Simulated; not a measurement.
# Rb3CoF6, a composed functional: a self-consistent calculation at fixed positions

Program: an electronic-structure code (development build), plane waves with its own PAW datasets. The cell is a known structure type with other elements put in, at an estimated volume. It was generated, and needn't be a real material.

## Input

Lengths are in Å, energies in eV and positions fractional. Keys for the starting density, mixing and convergence are left out.

```yaml
crystal:
  lattice:
    - [0.0, 4.6176805, 4.6176805]
    - [4.6176805, 0.0, 4.6176805]
    - [4.6176805, 4.6176805, 0.0]
  atoms:
    - { symbol: Rb, position: [0.75, 0.75, 0.75] }
    - { symbol: Rb, position: [0.25, 0.25, 0.25] }
    - { symbol: Rb, position: [0.0, 0.0, 0.0] }
    - { symbol: Co, position: [0.5, 0.5, 0.5] }
    - { symbol: F, position: [0.2965, 0.7035, 0.7035] }
    - { symbol: F, position: [0.7035, 0.2965, 0.7035] }
    - { symbol: F, position: [0.7035, 0.2965, 0.2965] }
    - { symbol: F, position: [0.2965, 0.7035, 0.2965] }
    - { symbol: F, position: [0.7035, 0.7035, 0.2965] }
    - { symbol: F, position: [0.2965, 0.2965, 0.7035] }
kpoints:
  mp_grid: { grid: [4, 4, 4], shift: [0.0, 0.0, 0.0] }
magnetization:
  spin_polarized: false
scf:
  occupations: { method: gaussian, width: 0.0519 }
  lower_state_search: "off"
hamiltonian:
  pseudopotentials: { kind: paw }
  xc: { exchange: { rpw86: 0.82, slater: 0.18 }, correlation: pbe }
basis:
  ecutwfc: 420
```

## Result

- Free energy: -19814.2367 eV per cell, -1981.4237 eV per atom (its zero depends on the PAW datasets)
- Energy extrapolated to zero smearing: -19814.2367 eV per cell
- Valence electrons: 86
- k-points at the start of the run: 8
- Spin: not polarised

Electrons near each atom are the smooth valence density's integral over a sphere (radii in Å: Rb 1.40, Co 1.39, F 0.96). The spheres may overlap, only waves up to 11 Å⁻¹ are summed, and the values aren't ionic charges.

| Atom | Electrons |
|---|---|
| Rb 1 | 7.38 |
| Rb 2 | 7.38 |
| Rb 3 | 7.44 |
| Co 4 | 17.75 |
| F 5 | 6.67 |
| F 6 | 6.67 |
| F 7 | 6.67 |
| F 8 | 6.67 |
| F 9 | 6.67 |
| F 10 | 6.67 |

Long-wave Fourier components of the smooth valence density, as its integral over the cell times exp(-iG·r), in electrons:

| h k l | d, Å | Re | Im |
|---|---|---|---|
| 0 0 1 | 5.332 | -19.7 | 0.00 |
| 0 1 0 | 5.332 | -19.7 | 0.00 |
| 1 0 0 | 5.332 | -19.7 | 0.00 |
| 1 1 1 | 5.332 | -19.7 | 0.00 |
| 0 1 1 | 4.618 | 23.3 | 0.00 |
| 1 0 1 | 4.618 | 23.3 | 0.00 |
| 1 1 0 | 4.618 | 23.3 | 0.00 |
| 1 2 1 | 3.265 | 18.9 | 0.00 |
| 2 1 1 | 3.265 | 18.9 | 0.00 |
| 0 1 -1 | 3.265 | 18.9 | 0.00 |
| 1 0 -1 | 3.265 | 18.9 | 0.00 |
| 1 1 2 | 3.265 | 18.9 | 0.00 |
| 1 -1 0 | 3.265 | 18.9 | 0.00 |
| 0 1 2 | 2.785 | -6.03 | 0.00 |

This state isn't known to be the ground state.
